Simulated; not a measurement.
# PLiS4ZnSe, a composed functional: a self-consistent calculation at fixed positions

Program: an electronic-structure code (development build), plane waves with its own PAW datasets. The cell is a crystal's, with a point defect. It was generated, and needn't be a real material.

## Input

Lengths are in Å, energies in eV and positions fractional. Keys for the starting density, mixing and convergence are left out.

```yaml
crystal:
  lattice:
    - [-0.004871, 6.313701, -0.268524]
    - [6.216065, -0.004871, 0.101139]
    - [3.027037, 3.362991, -4.956642]
  atoms:
    - { symbol: P, position: [0.765999, 0.270121, 0.482761] }
    - { symbol: Li, position: [0.486093, 0.483393, 0.998471] }
    - { symbol: S, position: [0.403633, 0.910417, 0.734777] }
    - { symbol: S, position: [0.077042, 0.134588, 0.268996] }
    - { symbol: S, position: [0.856363, 0.349759, 0.735569] }
    - { symbol: S, position: [0.670361, 0.619145, 0.239966] }
    - { symbol: Zn, position: [0.007566, 0.006365, 0.01234] }
    - { symbol: Se, position: [0.456248, 0.978651, 0.270137] }
kpoints:
  mp_grid: { grid: [4, 4, 4], shift: [0.5, 0.5, 0.5] }
magnetization:
  spin_polarized: false
scf:
  occupations: { method: fermi_dirac }
  lower_state_search: "off"
hamiltonian:
  pseudopotentials: { kind: paw }
  xc:
    exchange: { pbe: { weight: 1.0, kappa: 1.242, mu: 0.2131 } }
    correlation: pbesol
total_charge: 1
basis:
  ecutwfc: 420
```

## Result

- Free energy: -13395.5597 eV per cell, -1674.4450 eV per atom (its zero depends on the PAW datasets)
- Energy extrapolated to zero smearing: -13395.5024 eV per cell
- Valence electrons: 59
- k-points at the start of the run: 32
- Spin: not polarised

Electrons near each atom are the smooth valence density's integral over a sphere (radii in Å: P 1.39, Li 1.40, S 1.32, Zn 1.40, Se 1.40). The spheres may overlap, only waves up to 11 Å⁻¹ are summed, and the values aren't ionic charges.

| Atom | Electrons |
|---|---|
| P 1 | 4.44 |
| Li 2 | 2.55 |
| S 3 | 5.10 |
| S 4 | 5.32 |
| S 5 | 5.11 |
| S 6 | 5.13 |
| Zn 7 | 11.01 |
| Se 8 | 14.60 |

Long-wave Fourier components of the smooth valence density, as its integral over the cell times exp(-iG·r), in electrons:

| h k l | d, Å | Re | Im |
|---|---|---|---|
| 1 0 1 | 5.502 | 6.39 | 6.39 |
| 0 1 0 | 5.313 | 22.1 | -3.71 |
| 0 1 1 | 5.160 | 8.33 | -9.63 |
| 1 0 0 | 5.090 | -3.94 | 1.72 |
| 0 0 1 | 4.858 | 6.46 | -14.5 |
| 1 1 1 | 4.424 | 4.98 | 12.1 |
| 1 -1 0 | 4.421 | -4.13 | -1.90 |
| 1 -1 1 | 3.414 | 13.2 | -1.14 |
| 1 1 2 | 3.333 | 23.4 | 11.9 |
| 1 1 0 | 3.212 | 1.62 | -16.1 |
| 2 0 1 | 3.148 | 6.36 | -11.6 |
| 1 -1 -1 | 3.143 | 15.3 | 0.18 |
| 0 2 1 | 3.107 | 3.05 | -11.8 |
| 1 0 2 | 2.985 | 17.1 | -0.96 |

This state isn't known to be the ground state.
